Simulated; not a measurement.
# Mg6Br6V3, a composed functional: a self-consistent calculation at fixed positions

Program: an electronic-structure code (development build), plane waves with its own PAW datasets. The cell is a slab in vacuum. It was generated, and needn't be a real material.

## Input

Lengths are in Å, energies in eV and positions fractional. Keys for the starting density, mixing and convergence are left out.

```yaml
crystal:
  lattice:
    - [4.630071, 0.0, 0.0]
    - [-0.204432, 5.987522, 0.0]
    - [0.0, 0.0, 27.92571682]
  atoms:
    - { symbol: Mg, position: [0.982912, 0.554292, 0.38018028] }
    - { symbol: Mg, position: [0.987689, 0.581082, 0.54052372] }
    - { symbol: Mg, position: [0.962537, 0.646047, 0.69447261] }
    - { symbol: Mg, position: [0.4792, 0.504722, 0.3047215] }
    - { symbol: Mg, position: [0.477613, 0.56564, 0.45698961] }
    - { symbol: Mg, position: [0.456146, 0.600852, 0.61528833] }
    - { symbol: Br, position: [0.491622, 0.268414, 0.3761459] }
    - { symbol: Br, position: [0.415348, 0.330391, 0.53894316] }
    - { symbol: Br, position: [0.437343, 0.39183, 0.69562106] }
    - { symbol: Br, position: [0.506356, 0.802977, 0.373941] }
    - { symbol: Br, position: [0.438078, 0.859214, 0.53896287] }
    - { symbol: Br, position: [0.434654, 0.876499, 0.69453833] }
    - { symbol: V, position: [0.964635, 0.013257, 0.30437894] }
    - { symbol: V, position: [0.959341, 0.038272, 0.45622479] }
    - { symbol: V, position: [0.92105, 0.13543, 0.61309575] }
kpoints:
  mp_grid: { grid: [4, 3, 1], shift: [0.5, 0.5, 0.0] }
magnetization:
  spin_polarized: false
scf:
  occupations: { method: fermi_dirac }
  lower_state_search: "off"
hamiltonian:
  pseudopotentials: { kind: paw }
  xc: { exchange: r2scan, correlation: pbe }
efield:
  axis: 3
  dipole_correction: true
  amplitude: 0.037
basis:
  ecutwfc: 500
```

## Result

- Free energy: -37051.2483 eV per cell, -2470.0832 eV per atom (its zero depends on the PAW datasets)
- Energy extrapolated to zero smearing: -37050.9929 eV per cell
- Valence electrons: 141
- k-points at the start of the run: 6
- Spin: not polarised

Electrons near each atom are the smooth valence density's integral over a sphere (radii in Å: Mg 1.40, Br 1.40, V 1.40). The spheres may overlap, only waves up to 11 Å⁻¹ are summed, and the values aren't ionic charges.

| Atom | Electrons |
|---|---|
| Mg 1 | 8.79 |
| Mg 2 | 8.85 |
| Mg 3 | 8.76 |
| Mg 4 | 8.81 |
| Mg 5 | 8.75 |
| Mg 6 | 8.86 |
| Br 7 | 6.25 |
| Br 8 | 6.27 |
| Br 9 | 6.22 |
| Br 10 | 6.26 |
| Br 11 | 6.23 |
| Br 12 | 6.22 |
| V 13 | 11.47 |
| V 14 | 11.51 |
| V 15 | 11.53 |

Long-wave Fourier components of the smooth valence density, as its integral over the cell times exp(-iG·r), in electrons:

| h k l | d, Å | Re | Im |
|---|---|---|---|
| 0 0 1 | 27.926 | -95.1 | -1.04 |
| 0 0 2 | 13.963 | 8.04 | 0.84 |
| 0 0 3 | 9.309 | 33.5 | 1.08 |
| 0 0 4 | 6.981 | -12.0 | -3.27 |
| 0 1 0 | 5.987 | -14.1 | 10.7 |
| 0 1 1 | 5.854 | 5.71 | -11.3 |
| 0 1 -1 | 5.854 | 14.2 | -1.05 |
| 0 0 5 | 5.585 | -16.6 | 2.82 |
| 0 1 2 | 5.503 | -0.72 | 1.07 |
| 0 1 -2 | 5.503 | -2.20 | -4.13 |
| 0 1 3 | 5.036 | 2.25 | 5.74 |
| 0 1 -3 | 5.036 | -10.6 | -0.27 |
| 0 0 6 | 4.654 | 8.59 | 1.27 |
| 1 0 0 | 4.627 | 2.70 | 0.76 |

This state isn't known to be the ground state.
